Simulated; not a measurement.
# Os2CaAl2, a composed functional: a self-consistent calculation at fixed positions

Program: an electronic-structure code (development build), plane waves with its own PAW datasets. The cell is a known structure type with other elements put in, at an estimated volume. It was generated, and needn't be a real material.

## Input

Lengths are in Å, energies in eV and positions fractional. Keys for the starting density, mixing and convergence are left out.

```yaml
crystal:
  lattice:
    - [0.0, 4.233693, 0.0]
    - [4.233693, 0.0, 0.0]
    - [2.116846, 2.116846, -5.450459]
  atoms:
    - { symbol: Os, position: [0.38767, 0.38767, 0.22466] }
    - { symbol: Os, position: [0.61233, 0.61233, 0.77534] }
    - { symbol: Ca, position: [0.0, 0.0, 0.0] }
    - { symbol: Al, position: [0.75, 0.25, 0.5] }
    - { symbol: Al, position: [0.25, 0.75, 0.5] }
kpoints:
  mp_grid: { grid: [3, 3, 2], shift: [0, 0, 0] }
magnetization:
  spin_polarized: false
scf:
  occupations: { method: gaussian, width: 0.1278 }
hamiltonian:
  pseudopotentials: { kind: paw }
  xc:
    exchange: hjs_pbesol
    correlation: pbesol
    exx: { coeff: 0.167, omega: 0.189 }
basis:
  ecutwfc: 420
```

## Result

The hybrid ran on the mesh above. Its free energy and density were then corrected to a 5×5×4 mesh, by adding the change that a PBEsol run showed between the two meshes.

- Free energy: -25403.3776 eV per cell, -5080.6755 eV per atom (its zero depends on the PAW datasets)
- Valence electrons: 48
- k-points at the start of the run: 8
- Spin: not polarised

Electrons near each atom are the smooth valence density's integral over a sphere (radii in Å: Os 1.40, Ca 1.40, Al 1.40). The spheres may overlap, only waves up to 11 Å⁻¹ are summed, and the values aren't ionic charges.

| Atom | Electrons |
|---|---|
| Os 1 | 14.96 |
| Os 2 | 14.96 |
| Ca 3 | 8.42 |
| Al 4 | 2.31 |
| Al 5 | 2.31 |

Long-wave Fourier components of the smooth valence density, as its integral over the cell times exp(-iG·r), in electrons:

| h k l | d, Å | Re | Im |
|---|---|---|---|
| 0 0 1 | 5.450 | 8.59 | 0.00 |
| 0 1 0 | 3.946 | -10.6 | 0.00 |
| 0 1 1 | 3.946 | -10.6 | 0.00 |
| 1 0 0 | 3.946 | -10.6 | 0.00 |
| 1 0 1 | 3.946 | -10.6 | 0.00 |
| 1 -1 0 | 2.994 | 22.5 | 0.00 |
| 1 1 1 | 2.994 | 22.5 | 0.00 |
| 0 1 2 | 2.757 | 13.9 | 0.00 |
| 0 1 -1 | 2.757 | 13.9 | 0.00 |
| 1 0 2 | 2.757 | 13.9 | 0.00 |
| 1 0 -1 | 2.757 | 13.9 | 0.00 |
| 0 0 2 | 2.725 | -10.0 | 0.00 |
| 1 -1 1 | 2.624 | 7.85 | 0.00 |
| 1 -1 -1 | 2.624 | 7.85 | 0.00 |

This state isn't known to be the ground state.
